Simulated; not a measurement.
# F2S2La2, a composed functional: a self-consistent calculation at fixed positions

Program: an electronic-structure code (development build), plane waves with its own PAW datasets. The cell is a known structure type with other elements put in, then strained and with its atoms displaced. It was generated, and needn't be a real material.

## Input

Lengths are in Å, energies in eV and positions fractional. Keys for the starting density, mixing and convergence are left out.

```yaml
crystal:
  lattice:
    - [3.922534, 0.022223, -0.059753]
    - [0.022223, 3.982331, -0.095896]
    - [-0.103996, -0.166901, 6.769434]
  atoms:
    - { symbol: F, position: [0.798848, 0.314035, 0.030812] }
    - { symbol: F, position: [0.306909, 0.788083, 0.025324] }
    - { symbol: S, position: [0.26131, 0.290709, 0.654513] }
    - { symbol: S, position: [0.726001, 0.791882, 0.346684] }
    - { symbol: La, position: [0.264835, 0.20393, 0.298337] }
    - { symbol: La, position: [0.754221, 0.739, 0.718424] }
kpoints:
  mp_grid: { grid: [5, 5, 3], shift: [0.0, 0.5, 0.0] }
magnetization:
  spin_polarized: false
scf:
  occupations: { method: fermi_dirac }
  lower_state_search: "off"
hamiltonian:
  pseudopotentials: { kind: paw }
  xc: { exchange: slater, correlation: lda }
basis:
  ecutwfc: 420
```

## Result

- Free energy: -15488.7151 eV per cell, -2581.4525 eV per atom (its zero depends on the PAW datasets)
- Energy extrapolated to zero smearing: -15488.7147 eV per cell
- Valence electrons: 48
- k-points at the start of the run: 38
- Spin: not polarised

Electrons near each atom are the smooth valence density's integral over a sphere (radii in Å: F 0.96, S 1.32, La 1.40). The spheres may overlap, only waves up to 11 Å⁻¹ are summed, and the values aren't ionic charges.

| Atom | Electrons |
|---|---|
| F 1 | 6.63 |
| F 2 | 6.65 |
| S 3 | 5.66 |
| S 4 | 5.65 |
| La 5 | 8.48 |
| La 6 | 8.31 |

Long-wave Fourier components of the smooth valence density, as its integral over the cell times exp(-iG·r), in electrons:

| h k l | d, Å | Re | Im |
|---|---|---|---|
| 0 0 1 | 6.761 | 3.13 | -2.18 |
| 0 1 0 | 3.979 | 0.38 | 0.48 |
| 1 0 0 | 3.921 | -1.55 | 0.05 |
| 0 1 -1 | 3.504 | 3.12 | 3.76 |
| 1 0 -1 | 3.437 | 4.27 | -0.22 |
| 0 0 2 | 3.381 | 0.50 | -3.10 |
| 0 1 1 | 3.359 | -5.43 | -2.12 |
| 1 0 1 | 3.348 | -3.58 | 1.26 |
| 1 1 0 | 2.807 | -3.51 | -6.17 |
| 1 -1 0 | 2.779 | 0.84 | -0.08 |
| 1 1 -1 | 2.645 | 13.9 | -4.99 |
| 0 1 -2 | 2.640 | -0.21 | -2.03 |
| 1 0 -2 | 2.599 | 0.49 | 0.10 |
| 1 -1 1 | 2.581 | -13.9 | 1.94 |

This state isn't known to be the ground state.
